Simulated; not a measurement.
# TeO2, PBE: a self-consistent calculation at fixed positions

Program: an electronic-structure code (development build), plane waves with its own PAW datasets. The system is an isolated atom, molecule or cluster in a periodic box.

## Input

Lengths are in Å, energies in eV and positions fractional. Keys for the starting density, mixing and convergence are left out.

```yaml
crystal:
  lattice:
    - [14.817917, 0.0, 0.0]
    - [0.0, 14.817917, 0.0]
    - [0.0, 0.0, 14.817917]
  atoms:
    - { symbol: Te, position: [0.5, 0.5, 0.5] }
    - { symbol: O, position: [0.596697566, 0.5, 0.567082053] }
    - { symbol: O, position: [0.403302434, 0.5, 0.567082053] }
kpoints:
  mp_grid: { grid: [1, 1, 1], shift: [0.0, 0.0, 0.0] }
magnetization:
  spin_polarized: false
scf:
  occupations: { method: fermi_dirac, width: 0.0541 }
  lower_state_search: "off"
hamiltonian:
  pseudopotentials: { kind: paw }
  xc: pbe
basis:
  ecutwfc: 420
```

## Result

- Free energy: -8110.4678 eV per cell, -2703.4893 eV per atom (its zero depends on the PAW datasets)
- Energy extrapolated to zero smearing: -8110.4678 eV per cell
- Valence electrons: 28
- k-points at the start of the run: 1
- Spin: not polarised

Electrons near each atom are the smooth valence density's integral over a sphere (radii in Å: Te 1.40, O 0.95). The spheres may overlap, only waves up to 11 Å⁻¹ are summed, and the values aren't ionic charges.

| Atom | Electrons |
|---|---|
| Te 1 | 15.06 |
| O 2 | 5.66 |
| O 3 | 5.66 |

Long-wave Fourier components of the smooth valence density, as its integral over the cell times exp(-iG·r), in electrons:

| h k l | d, Å | Re | Im |
|---|---|---|---|
| 0 0 1 | 14.818 | -26.3 | 5.14 |
| 0 1 0 | 14.818 | -27.5 | 0.00 |
| 1 0 0 | 14.818 | -25.1 | 0.00 |
| 0 1 1 | 10.478 | 25.8 | -5.05 |
| 0 1 -1 | 10.478 | 25.8 | 5.05 |
| 1 0 1 | 10.478 | 23.7 | -4.14 |
| 1 0 -1 | 10.478 | 23.7 | 4.14 |
| 1 1 0 | 10.478 | 24.6 | 0.00 |
| 1 -1 0 | 10.478 | 24.6 | 0.00 |
| 1 1 1 | 8.555 | -23.3 | 4.07 |
| 1 1 -1 | 8.555 | -23.3 | -4.07 |
| 1 -1 1 | 8.555 | -23.3 | 4.07 |
| 1 -1 -1 | 8.555 | -23.3 | -4.07 |
| 0 0 2 | 7.409 | 21.7 | -8.91 |

This state isn't known to be the ground state.
